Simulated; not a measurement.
# Rb4Si4H8, a composed functional: a self-consistent calculation at fixed positions

Program: an electronic-structure code (development build), plane waves with its own PAW datasets. The cell is a known structure type with other elements put in, at an estimated volume, with no exact symmetry. It was generated, and needn't be a real material.

## Input

Lengths are in Å, energies in eV and positions fractional. Keys for the starting density, mixing and convergence are left out.

```yaml
crystal:
  lattice:
    - [7.22883536, -0.00115998, -0.00677958]
    - [-0.00069737, 4.30163293, -0.00275185]
    - [-0.0086825, -0.00585834, 9.16637334]
  atoms:
    - { symbol: Rb, position: [0.386369, 0.261795, 0.167496] }
    - { symbol: Rb, position: [0.105551, 0.73047, 0.673548] }
    - { symbol: Rb, position: [0.89013, 0.247851, 0.324563] }
    - { symbol: Rb, position: [0.611239, 0.762715, 0.833105] }
    - { symbol: Si, position: [0.438947, 0.25772, 0.526024] }
    - { symbol: Si, position: [0.056415, 0.754206, 0.033258] }
    - { symbol: Si, position: [0.930995, 0.247422, 0.958566] }
    - { symbol: Si, position: [0.569395, 0.75163, 0.474999] }
    - { symbol: H, position: [0.207848, 0.246718, 0.488394] }
    - { symbol: H, position: [0.281694, 0.762239, 0.983346] }
    - { symbol: H, position: [0.708976, 0.224702, 0.022883] }
    - { symbol: H, position: [0.781266, 0.751563, 0.520972] }
    - { symbol: H, position: [0.116066, 0.753538, 0.201205] }
    - { symbol: H, position: [0.401762, 0.239577, 0.694545] }
    - { symbol: H, position: [0.601226, 0.7551, 0.295503] }
    - { symbol: H, position: [0.908743, 0.24739, 0.780668] }
kpoints:
  mp_grid: { grid: [3, 4, 2], shift: [0.0, 0.5, 0.5] }
magnetization:
  spin_polarized: false
scf:
  occupations: { method: methfessel_paxton, width: 0.0604 }
  lower_state_search: "off"
hamiltonian:
  pseudopotentials: { kind: paw }
  xc: { exchange: r2scan, correlation: pbe }
basis:
  ecutwfc: 500
```

## Result

- Free energy: -15793.5734 eV per cell, -987.0983 eV per atom (its zero depends on the PAW datasets)
- Energy extrapolated to zero smearing: -15793.5724 eV per cell
- Valence electrons: 60
- k-points at the start of the run: 12
- Spin: not polarised

Electrons near each atom are the smooth valence density's integral over a sphere (radii in Å: Rb 1.40, Si 1.40, H 0.66). The spheres may overlap, only waves up to 11 Å⁻¹ are summed, and the values aren't ionic charges.

| Atom | Electrons |
|---|---|
| Rb 1 | 7.51 |
| Rb 2 | 7.51 |
| Rb 3 | 7.50 |
| Rb 4 | 7.51 |
| Si 5 | 3.59 |
| Si 6 | 3.53 |
| Si 7 | 3.49 |
| Si 8 | 3.60 |
| H 9 | 0.66 |
| H 10 | 0.67 |
| H 11 | 0.65 |
| H 12 | 0.69 |
| H 13 | 0.69 |
| H 14 | 0.71 |
| H 15 | 0.67 |
| H 16 | 0.67 |

Long-wave Fourier components of the smooth valence density, as its integral over the cell times exp(-iG·r), in electrons:

| h k l | d, Å | Re | Im |
|---|---|---|---|
| 0 0 1 | 9.166 | 0.41 | 0.17 |
| 1 0 0 | 7.229 | 0.33 | 0.38 |
| 1 0 -1 | 5.681 | 0.51 | -0.34 |
| 1 0 1 | 5.671 | 0.04 | 0.19 |
| 0 0 2 | 4.583 | -4.09 | -0.38 |
| 0 1 0 | 4.302 | -0.24 | -0.05 |
| 0 1 -1 | 3.896 | 15.6 | 0.17 |
| 0 1 1 | 3.892 | -14.3 | 0.29 |
| 1 0 -2 | 3.874 | 12.0 | 0.08 |
| 1 0 2 | 3.868 | -13.9 | 0.00 |
| 1 -1 0 | 3.697 | -0.10 | 1.06 |
| 1 1 0 | 3.696 | -0.76 | 1.00 |
| 2 0 0 | 3.614 | 6.59 | -0.12 |
| 1 1 -1 | 3.430 | 0.13 | 1.24 |

This state isn't known to be the ground state.
